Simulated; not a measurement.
# NSnCa3, r2SCAN: a self-consistent calculation at fixed positions

Program: an electronic-structure code (development build), plane waves with its own PAW datasets. The cell matches entry 1527235 of the Crystallography Open Database, at 0.989 times its volume per atom.

## Input

Lengths are in Å, energies in eV and positions fractional. Keys for the starting density, mixing and convergence are left out.

```yaml
crystal:
  lattice:
    - [4.9277, 0.0, 0.0]
    - [0.0, 4.9277, 0.0]
    - [0.0, 0.0, 4.9277]
  atoms:
    - { symbol: "N", position: [0.0, 0.0, 0.0] }
    - { symbol: Sn, position: [0.5, 0.5, 0.5] }
    - { symbol: Ca, position: [0.0, 0.5, 0.5] }
    - { symbol: Ca, position: [0.5, 0.0, 0.5] }
    - { symbol: Ca, position: [0.5, 0.5, 0.0] }
kpoints:
  mp_grid: { grid: [4, 4, 4], shift: [0.5, 0.5, 0.5] }
magnetization:
  spin_polarized: false
scf:
  occupations: { method: fermi_dirac, width: 0.0583 }
  lower_state_search: "off"
hamiltonian:
  pseudopotentials: { kind: paw }
  xc: r2scan
basis:
  ecutwfc: 500
```

## Result

- Free energy: -11879.8144 eV per cell, -2375.9629 eV per atom (its zero depends on the PAW datasets)
- Energy extrapolated to zero smearing: -11879.7898 eV per cell
- Valence electrons: 49
- k-points at the start of the run: 4
- Spin: not polarised

Electrons near each atom are the smooth valence density's integral over a sphere (radii in Å: N 1.02, Sn 1.40, Ca 1.40). The spheres may overlap, only waves up to 11 Å⁻¹ are summed, and the values aren't ionic charges.

| Atom | Electrons |
|---|---|
| N 1 | 4.28 |
| Sn 2 | 13.30 |
| Ca 3 | 8.82 |
| Ca 4 | 8.82 |
| Ca 5 | 8.82 |

Long-wave Fourier components of the smooth valence density, as its integral over the cell times exp(-iG·r), in electrons:

| h k l | d, Å | Re | Im |
|---|---|---|---|
| 0 0 1 | 4.928 | -14.5 | 0.00 |
| 0 1 0 | 4.928 | -14.5 | 0.00 |
| 1 0 0 | 4.928 | -14.5 | 0.00 |
| 0 1 1 | 3.484 | 7.07 | 0.00 |
| 0 1 -1 | 3.484 | 7.07 | 0.00 |
| 1 0 1 | 3.484 | 7.07 | 0.00 |
| 1 0 -1 | 3.484 | 7.07 | 0.00 |
| 1 1 0 | 3.484 | 7.07 | 0.00 |
| 1 -1 0 | 3.484 | 7.07 | 0.00 |
| 1 1 1 | 2.845 | 11.5 | 0.00 |
| 1 1 -1 | 2.845 | 11.5 | 0.00 |
| 1 -1 1 | 2.845 | 11.5 | 0.00 |
| 1 -1 -1 | 2.845 | 11.5 | 0.00 |
| 0 0 2 | 2.464 | 23.3 | 0.00 |

This state isn't known to be the ground state.
